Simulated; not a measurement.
# Pb8Se4, PBEsol: a self-consistent calculation at fixed positions

Program: an electronic-structure code (development build), plane waves with its own PAW datasets. The cell is a known structure type with other elements put in, then strained and with its atoms displaced. It was generated, and needn't be a real material.

## Input

Lengths are in Å, energies in eV and positions fractional. Keys for the starting density, mixing and convergence are left out.

```yaml
crystal:
  lattice:
    - [7.451785, -0.008409, 0.012373]
    - [-0.005252, 4.69997, -0.01196]
    - [0.015085, -0.023346, 9.148437]
  atoms:
    - { symbol: Pb, position: [0.054069, 0.268848, 0.19041] }
    - { symbol: Pb, position: [0.489549, 0.745344, 0.710147] }
    - { symbol: Pb, position: [0.552083, 0.245281, 0.320087] }
    - { symbol: Pb, position: [0.953206, 0.709327, 0.825576] }
    - { symbol: Pb, position: [0.152975, 0.274074, 0.617664] }
    - { symbol: Pb, position: [0.336809, 0.73888, 0.096869] }
    - { symbol: Pb, position: [0.668085, 0.216442, 0.935652] }
    - { symbol: Pb, position: [0.828991, 0.838913, 0.428793] }
    - { symbol: Se, position: [0.241359, 0.219524, 0.877194] }
    - { symbol: Se, position: [0.264547, 0.767461, 0.383643] }
    - { symbol: Se, position: [0.73137, 0.290085, 0.606481] }
    - { symbol: Se, position: [0.805473, 0.738069, 0.1185] }
kpoints:
  mp_grid: { grid: [3, 4, 2], shift: [0.0, 0.0, 0.5] }
magnetization:
  spin_polarized: false
scf:
  occupations: { method: gaussian, width: 0.0753 }
  lower_state_search: "off"
hamiltonian:
  pseudopotentials: { kind: paw }
  xc: pbesol
basis:
  ecutwfc: 420
```

## Result

- Free energy: -115736.0761 eV per cell, -9644.6730 eV per atom (its zero depends on the PAW datasets)
- Energy extrapolated to zero smearing: -115736.0689 eV per cell
- Valence electrons: 176
- k-points at the start of the run: 12
- Spin: not polarised

Electrons near each atom are the smooth valence density's integral over a sphere (radii in Å: Pb 1.40, Se 1.40). The spheres may overlap, only waves up to 11 Å⁻¹ are summed, and the values aren't ionic charges.

| Atom | Electrons |
|---|---|
| Pb 1 | 11.95 |
| Pb 2 | 11.93 |
| Pb 3 | 11.95 |
| Pb 4 | 11.99 |
| Pb 5 | 12.07 |
| Pb 6 | 12.02 |
| Pb 7 | 11.99 |
| Pb 8 | 12.04 |
| Se 9 | 15.04 |
| Se 10 | 14.91 |
| Se 11 | 14.97 |
| Se 12 | 14.95 |

Long-wave Fourier components of the smooth valence density, as its integral over the cell times exp(-iG·r), in electrons:

| h k l | d, Å | Re | Im |
|---|---|---|---|
| 0 0 1 | 9.148 | 2.03 | 0.67 |
| 1 0 0 | 7.452 | 2.70 | 2.64 |
| 1 0 1 | 5.787 | 2.37 | -4.38 |
| 1 0 -1 | 5.768 | 3.47 | -1.89 |
| 0 1 0 | 4.700 | 1.23 | -0.93 |
| 0 0 2 | 4.574 | -5.05 | 0.30 |
| 0 1 -1 | 4.189 | -18.9 | 6.33 |
| 0 1 1 | 4.172 | 16.2 | -2.24 |
| 1 -1 0 | 3.979 | -2.04 | -1.57 |
| 1 1 0 | 3.971 | -2.62 | 1.34 |
| 1 0 2 | 3.904 | 14.8 | 3.72 |
| 1 0 -2 | 3.893 | -13.9 | 13.7 |
| 2 0 0 | 3.726 | -31.8 | 0.29 |
| 1 -1 1 | 3.657 | 10.8 | 0.17 |

This state isn't known to be the ground state.
